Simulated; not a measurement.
# HgP, PBE: a self-consistent calculation at fixed positions

Program: an electronic-structure code (development build), plane waves with its own PAW datasets. The cell is a slab in vacuum. It was generated, and needn't be a real material.

## Input

Lengths are in Å, energies in eV and positions fractional. Keys for the starting density, mixing and convergence are left out.

```yaml
crystal:
  lattice:
    - [3.989276, 0.0, 0.0]
    - [1.966316, 3.400733, 0.0]
    - [0.0, 0.0, 18.65455641]
  atoms:
    - { symbol: Hg, position: [0.259482, 0.185244, 0.54434725] }
    - { symbol: P, position: [0.547064, 0.628847, 0.45565275] }
kpoints:
  mp_grid: { grid: [5, 5, 1], shift: [0.5, 0.5, 0.0] }
magnetization:
  spin_polarized: false
scf:
  occupations: { method: fermi_dirac }
  lower_state_search: "off"
hamiltonian:
  pseudopotentials: { kind: paw }
  xc: pbe
efield:
  axis: 3
  dipole_correction: true
basis:
  ecutwfc: 420
```

## Result

- Free energy: -14566.6364 eV per cell, -7283.3182 eV per atom (its zero depends on the PAW datasets)
- Energy extrapolated to zero smearing: -14566.6037 eV per cell
- Valence electrons: 25
- k-points at the start of the run: 13
- Spin: not polarised

Electrons near each atom are the smooth valence density's integral over a sphere (radii in Å: Hg 1.40, P 1.39). The spheres may overlap, only waves up to 11 Å⁻¹ are summed, and the values aren't ionic charges.

| Atom | Electrons |
|---|---|
| Hg 1 | 18.47 |
| P 2 | 3.96 |

Long-wave Fourier components of the smooth valence density, as its integral over the cell times exp(-iG·r), in electrons:

| h k l | d, Å | Re | Im |
|---|---|---|---|
| 0 0 1 | 18.655 | -23.6 | 4.05 |
| 0 0 2 | 9.327 | 19.9 | -7.60 |
| 0 0 3 | 6.218 | -14.5 | 10.2 |
| 0 0 4 | 4.664 | 8.63 | -11.7 |
| 0 0 5 | 3.731 | -3.10 | 11.9 |
| 1 0 0 | 3.454 | -2.93 | -13.1 |
| 1 1 0 | 3.429 | -12.0 | -6.62 |
| 0 1 0 | 3.401 | 3.98 | -11.0 |
| 1 0 1 | 3.396 | 6.65 | 12.8 |
| 1 0 -1 | 3.396 | -1.15 | 12.2 |
| 1 1 1 | 3.372 | 12.2 | 2.52 |
| 1 1 -1 | 3.372 | 10.6 | 10.0 |
| 0 1 1 | 3.346 | 0.01 | 12.3 |
| 0 1 -1 | 3.346 | -7.61 | 8.62 |

This state isn't known to be the ground state.
